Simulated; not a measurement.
# K2Al2Si2O8, PBE: a self-consistent calculation at fixed positions

Program: an electronic-structure code (development build), plane waves with its own PAW datasets. The cell is disordered. It was generated, and needn't be a real material.

## Input

Lengths are in Å, energies in eV and positions fractional. Keys for the starting density, mixing and convergence are left out.

```yaml
crystal:
  lattice:
    - [6.367574, -0.234383, 1.198148]
    - [0.680931, 6.171453, -2.006891]
    - [-0.244177, -0.253115, 5.449194]
  atoms:
    - { symbol: K, position: [0.262733, 0.658866, 0.126941] }
    - { symbol: K, position: [0.559344, 0.237457, 0.267407] }
    - { symbol: Al, position: [0.644301, 0.815118, 0.425108] }
    - { symbol: Al, position: [0.956004, 0.305568, 0.903178] }
    - { symbol: Si, position: [0.825405, 0.846577, 0.825046] }
    - { symbol: Si, position: [0.34495, 0.163883, 0.772243] }
    - { symbol: O, position: [0.962289, 0.00179, 0.417608] }
    - { symbol: O, position: [0.137074, 0.026132, 0.0235] }
    - { symbol: O, position: [0.050873, 0.56374, 0.690378] }
    - { symbol: O, position: [0.721975, 0.149746, 0.661322] }
    - { symbol: O, position: [0.133508, 0.90263, 0.659477] }
    - { symbol: O, position: [0.900698, 0.584993, 0.430032] }
    - { symbol: O, position: [0.490358, 0.874824, 0.838143] }
    - { symbol: O, position: [0.367275, 0.644316, 0.605118] }
kpoints:
  mp_grid: { grid: [3, 3, 4], shift: [0.0, 0.0, 0.5] }
magnetization:
  spin_polarized: false
scf:
  occupations: { method: fermi_dirac }
  lower_state_search: "off"
hamiltonian:
  pseudopotentials: { kind: paw }
  xc: pbe
basis:
  ecutwfc: 420
```

## Result

- Free energy: -9941.4550 eV per cell, -710.1039 eV per atom (its zero depends on the PAW datasets)
- Energy extrapolated to zero smearing: -9941.3342 eV per cell
- Valence electrons: 80
- k-points at the start of the run: 18
- Spin: not polarised

Electrons near each atom are the smooth valence density's integral over a sphere (radii in Å: K 1.40, Al 1.40, Si 1.40, O 0.95). The spheres may overlap, only waves up to 11 Å⁻¹ are summed, and the values aren't ionic charges.

| Atom | Electrons |
|---|---|
| K 1 | 7.91 |
| K 2 | 7.90 |
| Al 3 | 1.93 |
| Al 4 | 1.71 |
| Si 5 | 3.02 |
| Si 6 | 3.01 |
| O 7 | 5.32 |
| O 8 | 5.37 |
| O 9 | 5.36 |
| O 10 | 5.47 |
| O 11 | 5.39 |
| O 12 | 5.40 |
| O 13 | 5.47 |
| O 14 | 5.33 |

Long-wave Fourier components of the smooth valence density, as the integral over the cell of the density times exp(-iG·r), in electrons:

| h k l | d, Å | Re | Im |
|---|---|---|---|
| 1 0 0 | 6.403 | 5.18 | -7.18 |
| 0 1 0 | 6.085 | 9.15 | 9.83 |
| 0 0 1 | 5.041 | -8.06 | 8.87 |
| 0 1 -1 | 4.832 | 10.9 | -6.86 |
| 1 1 0 | 4.567 | 12.5 | 7.87 |
| 1 0 1 | 4.301 | -3.38 | -7.39 |
| 1 -1 0 | 4.271 | -12.4 | -2.78 |
| 1 -1 1 | 4.050 | -5.79 | -3.40 |
| 1 0 -1 | 3.690 | -8.20 | -10.7 |
| 1 1 -1 | 3.689 | -6.87 | -2.91 |
| 0 1 1 | 3.336 | -1.78 | 3.04 |
| 2 0 0 | 3.202 | 5.63 | -2.99 |
| 0 2 -1 | 3.157 | 1.01 | 1.84 |
| 1 1 1 | 3.145 | 1.70 | -10.0 |

This state isn't known to be the ground state.
